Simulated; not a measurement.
# YMn2Sn2, PBE: a self-consistent calculation at fixed positions

Program: an electronic-structure code (development build), plane waves with its own PAW datasets. The cell is a known structure type with other elements put in, at an estimated volume. It was generated, and needn't be a real material.

## Input

Lengths are in Å, energies in eV and positions fractional. Keys for the starting density, mixing and convergence are left out.

```yaml
crystal:
  lattice:
    - [0.0, 4.242439, 0.0]
    - [4.242439, 0.0, 0.0]
    - [2.121219, 2.121219, -5.565826]
  atoms:
    - { symbol: "Y", position: [0.0, 0.0, 0.0] }
    - { symbol: Mn, position: [0.75, 0.25, 0.5] }
    - { symbol: Mn, position: [0.25, 0.75, 0.5] }
    - { symbol: Sn, position: [0.3799, 0.3799, 0.2402] }
    - { symbol: Sn, position: [0.6201, 0.6201, 0.7598] }
kpoints:
  mp_grid: { grid: [5, 5, 3], shift: [0.5, 0.5, 0.0] }
magnetization:
  spin_polarized: false
scf:
  occupations: { method: fermi_dirac }
  lower_state_search: "off"
hamiltonian:
  pseudopotentials: { kind: paw }
  xc: pbe
basis:
  ecutwfc: 420
```

## Result

- Free energy: -23694.1758 eV per cell, -4738.8352 eV per atom (its zero depends on the PAW datasets)
- Energy extrapolated to zero smearing: -23694.0146 eV per cell
- Valence electrons: 69
- k-points at the start of the run: 24
- Spin: not polarised

Electrons near each atom are the smooth valence density's integral over a sphere (radii in Å: Y 1.40, Mn 1.40, Sn 1.40). The spheres may overlap, only waves up to 11 Å⁻¹ are summed, and the values aren't ionic charges.

| Atom | Electrons |
|---|---|
| Y 1 | 8.78 |
| Mn 2 | 14.53 |
| Mn 3 | 14.53 |
| Sn 4 | 12.64 |
| Sn 5 | 12.64 |

Long-wave Fourier components of the smooth valence density, as its integral over the cell times exp(-iG·r), in electrons:

| h k l | d, Å | Re | Im |
|---|---|---|---|
| 0 0 1 | 5.566 | -16.9 | 0.00 |
| 0 1 0 | 3.964 | -7.73 | 0.00 |
| 0 1 1 | 3.964 | -7.73 | 0.00 |
| 1 0 0 | 3.964 | -7.73 | 0.00 |
| 1 0 1 | 3.964 | -7.73 | 0.00 |
| 1 1 1 | 3.000 | 0.70 | 0.00 |
| 1 -1 0 | 3.000 | 0.70 | 0.00 |
| 0 1 -1 | 2.793 | 14.5 | 0.00 |
| 1 0 -1 | 2.793 | 14.5 | 0.00 |
| 0 1 2 | 2.793 | 14.5 | 0.00 |
| 1 0 2 | 2.793 | 14.5 | 0.00 |
| 0 0 2 | 2.783 | 9.27 | 0.00 |
| 1 1 0 | 2.641 | 24.4 | 0.00 |
| 1 -1 1 | 2.641 | 24.4 | 0.00 |

This state isn't known to be the ground state.
